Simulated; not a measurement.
# O6B4, HSE06: a self-consistent calculation at fixed positions

Program: an electronic-structure code (development build), plane waves with its own PAW datasets. The cell matches entry 2105403 of the Crystallography Open Database, at 0.974 times its volume per atom.

## Input

Lengths are in Å, energies in eV and positions fractional. Keys for the starting density, mixing and convergence are left out.

```yaml
crystal:
  lattice:
    - [2.285996, 3.866818, 0.0]
    - [2.285996, -3.866818, 0.0]
    - [0.0, 0.0, -4.092295]
  atoms:
    - { symbol: O, position: [0.2475, 0.2475, 0.5] }
    - { symbol: O, position: [0.7525, 0.7525, 0.0] }
    - { symbol: O, position: [0.6609, 0.0787, 0.4198] }
    - { symbol: O, position: [0.3391, 0.9213, 0.9198] }
    - { symbol: O, position: [0.9213, 0.3391, 0.9198] }
    - { symbol: O, position: [0.0787, 0.6609, 0.4198] }
    - { symbol: B, position: [0.3252, 0.996, 0.5665] }
    - { symbol: B, position: [0.6748, 0.004, 0.0665] }
    - { symbol: B, position: [0.004, 0.6748, 0.0665] }
    - { symbol: B, position: [0.996, 0.3252, 0.5665] }
kpoints:
  mp_grid: { grid: [3, 3, 3], shift: [0, 0, 0] }
magnetization:
  spin_polarized: false
scf:
  occupations: { method: fermi_dirac }
hamiltonian:
  pseudopotentials: { kind: paw }
  xc: hse06
basis:
  ecutwfc: 420
```

## Result

The hybrid ran on the mesh above. Its free energy and density were then corrected to a 5×5×5 mesh, by adding the change that a PBE run showed between the two meshes.

- Free energy: -4036.7838 eV per cell, -403.6784 eV per atom (its zero depends on the PAW datasets)
- Valence electrons: 48
- k-points at the start of the run: 8
- Spin: not polarised

Electrons near each atom are the smooth valence density's integral over a sphere (radii in Å: O 0.95, B 1.15). The spheres may overlap, only waves up to 11 Å⁻¹ are summed, and the values aren't ionic charges.

| Atom | Electrons |
|---|---|
| O 1 | 6.15 |
| O 2 | 6.15 |
| O 3 | 6.11 |
| O 4 | 6.11 |
| O 5 | 6.11 |
| O 6 | 6.11 |
| B 7 | 5.23 |
| B 8 | 5.23 |
| B 9 | 5.23 |
| B 10 | 5.23 |

Long-wave Fourier components of the smooth valence density, as its integral over the cell times exp(-iG·r), in electrons:

| h k l | d, Å | Re | Im |
|---|---|---|---|
| 0 1 0 | 3.936 | 5.41 | 0.00 |
| 1 0 0 | 3.936 | 5.41 | 0.00 |
| 1 -1 0 | 3.867 | -10.2 | 0.00 |
| 0 1 1 | 2.837 | 2.29 | 7.53 |
| 0 1 -1 | 2.837 | -2.29 | 7.53 |
| 1 0 1 | 2.837 | 2.29 | 7.53 |
| 1 0 -1 | 2.837 | -2.29 | 7.53 |
| 1 1 0 | 2.286 | -9.43 | 0.00 |
| 1 -2 0 | 2.245 | -8.03 | 0.00 |
| 2 -1 0 | 2.245 | -8.03 | 0.00 |
| 0 0 2 | 2.046 | 14.7 | 9.35 |
| 1 1 1 | 1.996 | 6.77 | -9.02 |
| 1 1 -1 | 1.996 | -6.77 | -9.02 |
| 1 -2 1 | 1.969 | 3.58 | -10.2 |

This state isn't known to be the ground state.
